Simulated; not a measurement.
# Mn2O4, PBE +U: a self-consistent calculation at fixed positions

Program: an electronic-structure code (development build), plane waves with its own PAW datasets. The cell is a known structure type with other elements put in, at an estimated volume. It was generated, and needn't be a real material.

## Input

Lengths are in Å, energies in eV and positions fractional. Keys for the starting density, mixing and convergence are left out.

```yaml
crystal:
  lattice:
    - [4.55985991, 0.0, 0.0]
    - [0.0, 4.55985991, 0.0]
    - [0.0, 0.0, 2.99743156]
  atoms:
    - { symbol: Mn, position: [0.0, 0.0, 0.0], spin: 4.5 }
    - { symbol: Mn, position: [0.5, 0.5, 0.5], spin: 4.5 }
    - { symbol: O, position: [0.304, 0.304, 0.0] }
    - { symbol: O, position: [0.696, 0.696, 0.0] }
    - { symbol: O, position: [0.804, 0.196, 0.5] }
    - { symbol: O, position: [0.196, 0.804, 0.5] }
kpoints:
  mp_grid: { grid: [4, 4, 6], shift: [0.5, 0.5, 0.5] }
magnetization:
  spin_polarized: true
scf:
  occupations: { method: fermi_dirac }
hamiltonian:
  pseudopotentials: { kind: paw }
  xc: pbe
  hubbard:
    sites: [{ species: Mn, l: d, u_eff: 5.99 }]
    projectors: all-electron-ortho-atomic
basis:
  ecutwfc: 420
```

## Result

- Free energy: -10059.9986 eV per cell, -1676.6664 eV per atom (its zero depends on the PAW datasets)
- Energy extrapolated to zero smearing: -10059.9488 eV per cell
- Valence electrons: 54
- k-points at the start of the run: 9
- Spin: collinear
- Total spin moment of the cell: about 6.0 μB

Electrons near each atom are the smooth valence density's integral over a sphere (radii in Å: Mn 1.40, O 0.95). The spheres may overlap, only waves up to 11 Å⁻¹ are summed, and the values aren't ionic charges. The spin moments are the program's own, from other spheres that don't overlap.

| Atom | Electrons | Spin moment, μB |
|---|---|---|
| Mn 1 | 15.13 | 3.30 |
| Mn 2 | 15.13 | 3.30 |
| O 3 | 5.65 | -0.37 |
| O 4 | 5.65 | -0.37 |
| O 5 | 5.65 | -0.37 |
| O 6 | 5.65 | -0.37 |

Long-wave Fourier components of the smooth valence density, as its integral over the cell times exp(-iG·r), in electrons:

| h k l | d, Å | Re | Im |
|---|---|---|---|
| 1 1 0 | 3.224 | 23.1 | 0.00 |
| 1 -1 0 | 3.224 | 23.1 | 0.00 |
| 0 1 1 | 2.505 | 12.9 | 0.00 |
| 0 1 -1 | 2.505 | 12.9 | 0.00 |
| 1 0 1 | 2.505 | 12.9 | 0.00 |
| 1 0 -1 | 2.505 | 12.9 | 0.00 |
| 0 2 0 | 2.280 | 5.94 | 0.00 |
| 2 0 0 | 2.280 | 5.94 | 0.00 |
| 1 1 1 | 2.195 | -12.1 | 0.00 |
| 1 1 -1 | 2.195 | -12.1 | 0.00 |
| 1 -1 1 | 2.195 | 12.1 | 0.00 |
| 1 -1 -1 | 2.195 | 12.1 | 0.00 |
| 1 2 0 | 2.039 | 7.34 | 0.00 |
| 1 -2 0 | 2.039 | -7.34 | 0.00 |

This state isn't known to be the ground state.
